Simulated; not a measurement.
# Cr2Te2Nb3O3, PBE: a self-consistent calculation at fixed positions

Program: an electronic-structure code (development build), plane waves with its own PAW datasets. The cell is a stack of two films. It was generated, and needn't be a real material.

## Input

Lengths are in Å, energies in eV and positions fractional. Keys for the starting density, mixing and convergence are left out.

```yaml
crystal:
  lattice:
    - [3.784725, -0.016285, -0.025517]
    - [0.026142, -5.995064, 0.005424]
    - [-0.108552, -0.014375, 15.729222]
  atoms:
    - { symbol: Cr, position: [0.102733, 0.662853, 0.168111] }
    - { symbol: Cr, position: [0.0833, 0.161117, 0.17203] }
    - { symbol: Te, position: [0.595516, 0.914763, 0.104797] }
    - { symbol: Te, position: [0.106054, 0.401837, 0.032789] }
    - { symbol: Nb, position: [0.468168, 0.35395, 0.278953] }
    - { symbol: Nb, position: [0.475507, 0.355, 0.530462] }
    - { symbol: Nb, position: [0.467287, 0.354019, 0.782838] }
    - { symbol: O, position: [0.469783, 0.365965, 0.4027] }
    - { symbol: O, position: [0.467307, 0.353158, 0.657777] }
    - { symbol: O, position: [0.480207, 0.346626, 0.908045] }
kpoints:
  mp_grid: { grid: [5, 3, 2], shift: [0.0, 0.0, 0.0] }
magnetization:
  spin_polarized: false
scf:
  occupations: { method: gaussian, width: 0.0735 }
  lower_state_search: "off"
hamiltonian:
  pseudopotentials: { kind: paw }
  xc: pbe
basis:
  ecutwfc: 420
```

## Result

- Free energy: -36063.9035 eV per cell, -3606.3904 eV per atom (its zero depends on the PAW datasets)
- Energy extrapolated to zero smearing: -36063.8769 eV per cell
- Valence electrons: 117
- k-points at the start of the run: 16
- Spin: not polarised

Electrons near each atom are the smooth valence density's integral over a sphere (radii in Å: Cr 1.40, Te 1.40, Nb 1.40, O 0.95). The spheres may overlap, only waves up to 11 Å⁻¹ are summed, and the values aren't ionic charges.

| Atom | Electrons |
|---|---|
| Cr 1 | 13.17 |
| Cr 2 | 13.39 |
| Te 3 | 14.21 |
| Te 4 | 13.98 |
| Nb 5 | 11.23 |
| Nb 6 | 11.12 |
| Nb 7 | 11.21 |
| O 8 | 5.67 |
| O 9 | 5.68 |
| O 10 | 5.53 |

Long-wave Fourier components of the smooth valence density, as its integral over the cell times exp(-iG·r), in electrons:

| h k l | d, Å | Re | Im |
|---|---|---|---|
| 0 0 1 | 15.728 | 25.7 | -29.7 |
| 0 0 2 | 7.864 | -5.71 | -32.1 |
| 0 1 0 | 5.995 | -29.2 | -39.6 |
| 0 1 1 | 5.605 | 14.4 | -0.67 |
| 0 1 -1 | 5.598 | -1.22 | 16.4 |
| 0 0 3 | 5.243 | -21.7 | -10.9 |
| 0 1 2 | 4.772 | 7.69 | -10.6 |
| 0 1 -2 | 4.763 | -13.1 | 12.8 |
| 0 1 3 | 3.950 | -2.70 | -12.2 |
| 0 1 -3 | 3.943 | -17.6 | 0.50 |
| 0 0 4 | 3.932 | -4.22 | -0.95 |
| 1 0 0 | 3.784 | -21.3 | -19.5 |
| 1 0 -1 | 3.691 | 26.8 | 11.4 |
| 1 0 1 | 3.668 | 12.7 | -22.1 |

This state isn't known to be the ground state.
